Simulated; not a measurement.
# RbCd4As3, a composed functional: a self-consistent calculation at fixed positions

Program: an electronic-structure code (development build), plane waves with its own PAW datasets. The cell is strained, with displaced atoms. It was generated, and needn't be a real material.

## Input

Lengths are in Å, energies in eV and positions fractional. Keys for the starting density, mixing and convergence are left out.

```yaml
crystal:
  lattice:
    - [4.584471, -0.000179, -0.041214]
    - [-2.29239, 3.983657, -0.003668]
    - [-2.405704, 1.250809, 12.646442]
  atoms:
    - { symbol: Rb, position: [0.501438, 0.514145, 0.500215] }
    - { symbol: Cd, position: [0.075213, 0.91421, 0.25971] }
    - { symbol: Cd, position: [0.916402, 0.073412, 0.739764] }
    - { symbol: Cd, position: [0.30807, 0.710608, 0.902184] }
    - { symbol: Cd, position: [0.707616, 0.307714, 0.089907] }
    - { symbol: As, position: [0.233965, 0.768164, 0.693195] }
    - { symbol: As, position: [0.75203, 0.221153, 0.309643] }
    - { symbol: As, position: [0.993669, 0.988176, 0.998401] }
kpoints:
  mp_grid: { grid: [3, 3, 1], shift: [0, 0, 0] }
magnetization:
  spin_polarized: false
scf:
  occupations: { method: cold, width: 0.0361 }
hamiltonian:
  pseudopotentials: { kind: paw }
  xc: { exchange: pbesol, correlation: pbesol, exx: { coeff: 0.283 } }
basis:
  ecutwfc: 420
```

## Result

The hybrid ran on the mesh above. Its free energy and density were then corrected to a 5×5×2 mesh, by adding the change that a PBEsol run showed between the two meshes.

- Free energy: -50562.4378 eV per cell, -6320.3047 eV per atom (its zero depends on the PAW datasets)
- Valence electrons: 134
- k-points at the start of the run: 5
- Spin: not polarised

Electrons near each atom are the smooth valence density's integral over a sphere (radii in Å: Rb 1.40, Cd 1.40, As 1.40). The spheres may overlap, only waves up to 11 Å⁻¹ are summed, and the values aren't ionic charges.

| Atom | Electrons |
|---|---|
| Rb 1 | 7.46 |
| Cd 2 | 18.67 |
| Cd 3 | 18.68 |
| Cd 4 | 18.63 |
| Cd 5 | 18.59 |
| As 6 | 14.07 |
| As 7 | 14.02 |
| As 8 | 13.98 |

Long-wave Fourier components of the smooth valence density, as its integral over the cell times exp(-iG·r), in electrons:

| h k l | d, Å | Re | Im |
|---|---|---|---|
| 0 0 1 | 12.632 | 25.6 | 1.03 |
| 0 0 2 | 6.316 | -21.6 | 1.20 |
| 0 0 3 | 4.211 | 27.7 | -0.62 |
| 0 1 0 | 3.967 | 27.7 | 3.12 |
| 1 -1 -1 | 3.956 | 24.2 | -1.07 |
| 1 0 0 | 3.942 | 25.3 | 1.79 |
| 1 0 -1 | 3.905 | -16.4 | 1.27 |
| 0 1 1 | 3.889 | -16.8 | 1.26 |
| 1 -1 0 | 3.882 | -14.2 | -0.63 |
| 0 1 -1 | 3.688 | 28.8 | -0.18 |
| 1 -1 -2 | 3.677 | 23.7 | 0.38 |
| 1 0 1 | 3.636 | 29.2 | 0.60 |
| 1 0 -2 | 3.550 | -36.9 | 3.41 |
| 0 1 2 | 3.508 | -38.4 | 0.79 |

This state isn't known to be the ground state.
